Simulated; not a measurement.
# Sc2Zn4, a composed functional: a self-consistent calculation at fixed positions

Program: an electronic-structure code (development build), plane waves with its own PAW datasets. The cell is a known structure type with other elements put in, at an estimated volume. It was generated, and needn't be a real material.

## Input

Lengths are in Å, energies in eV and positions fractional. Keys for the starting density, mixing and convergence are left out.

```yaml
crystal:
  lattice:
    - [0.0, 3.710854, 3.710854]
    - [3.710854, 0.0, 3.710854]
    - [3.710854, 3.710854, 0.0]
  atoms:
    - { symbol: Sc, position: [0.0, 0.0, 0.0] }
    - { symbol: Sc, position: [0.25, 0.25, 0.25] }
    - { symbol: Zn, position: [0.625, 0.625, 0.625] }
    - { symbol: Zn, position: [0.125, 0.625, 0.625] }
    - { symbol: Zn, position: [0.625, 0.625, 0.125] }
    - { symbol: Zn, position: [0.625, 0.125, 0.625] }
kpoints:
  mp_grid: { grid: [4, 4, 4], shift: [0.0, 0.0, 0.0] }
magnetization:
  spin_polarized: false
scf:
  occupations: { method: fermi_dirac }
  lower_state_search: "off"
hamiltonian:
  pseudopotentials: { kind: paw }
  xc: { exchange: { rpbe: 0.57, pbe: 0.43 }, correlation: pbe }
basis:
  ecutwfc: 420
```

## Result

- Free energy: -17567.0352 eV per cell, -2927.8392 eV per atom (its zero depends on the PAW datasets)
- Energy extrapolated to zero smearing: -17566.9396 eV per cell
- Valence electrons: 70
- k-points at the start of the run: 8
- Spin: not polarised

Electrons near each atom are the smooth valence density's integral over a sphere (radii in Å: Sc 1.40, Zn 1.40). The spheres may overlap, only waves up to 11 Å⁻¹ are summed, and the values aren't ionic charges.

| Atom | Electrons |
|---|---|
| Sc 1 | 9.50 |
| Sc 2 | 9.50 |
| Zn 3 | 11.39 |
| Zn 4 | 11.39 |
| Zn 5 | 11.39 |
| Zn 6 | 11.39 |

Long-wave Fourier components of the smooth valence density, as the integral over the cell of the density times exp(-iG·r), in electrons:

| h k l | d, Å | Re | Im |
|---|---|---|---|
| 0 0 1 | 4.285 | -5.95 | 5.95 |
| 0 1 0 | 4.285 | -5.95 | 5.95 |
| 1 0 0 | 4.285 | -5.95 | 5.95 |
| 1 1 1 | 4.285 | -5.95 | -5.95 |
| 1 2 1 | 2.624 | 11.0 | 0.00 |
| 2 1 1 | 2.624 | 11.0 | 0.00 |
| 0 1 -1 | 2.624 | 11.0 | 0.00 |
| 1 0 -1 | 2.624 | 11.0 | 0.00 |
| 1 1 2 | 2.624 | 11.0 | 0.00 |
| 1 -1 0 | 2.624 | 11.0 | 0.00 |
| 0 1 2 | 2.238 | 14.5 | 14.5 |
| 0 2 1 | 2.238 | 14.5 | 14.5 |
| 1 0 2 | 2.238 | 14.5 | 14.5 |
| 1 1 -1 | 2.238 | 14.5 | -14.5 |

This state isn't known to be the ground state.
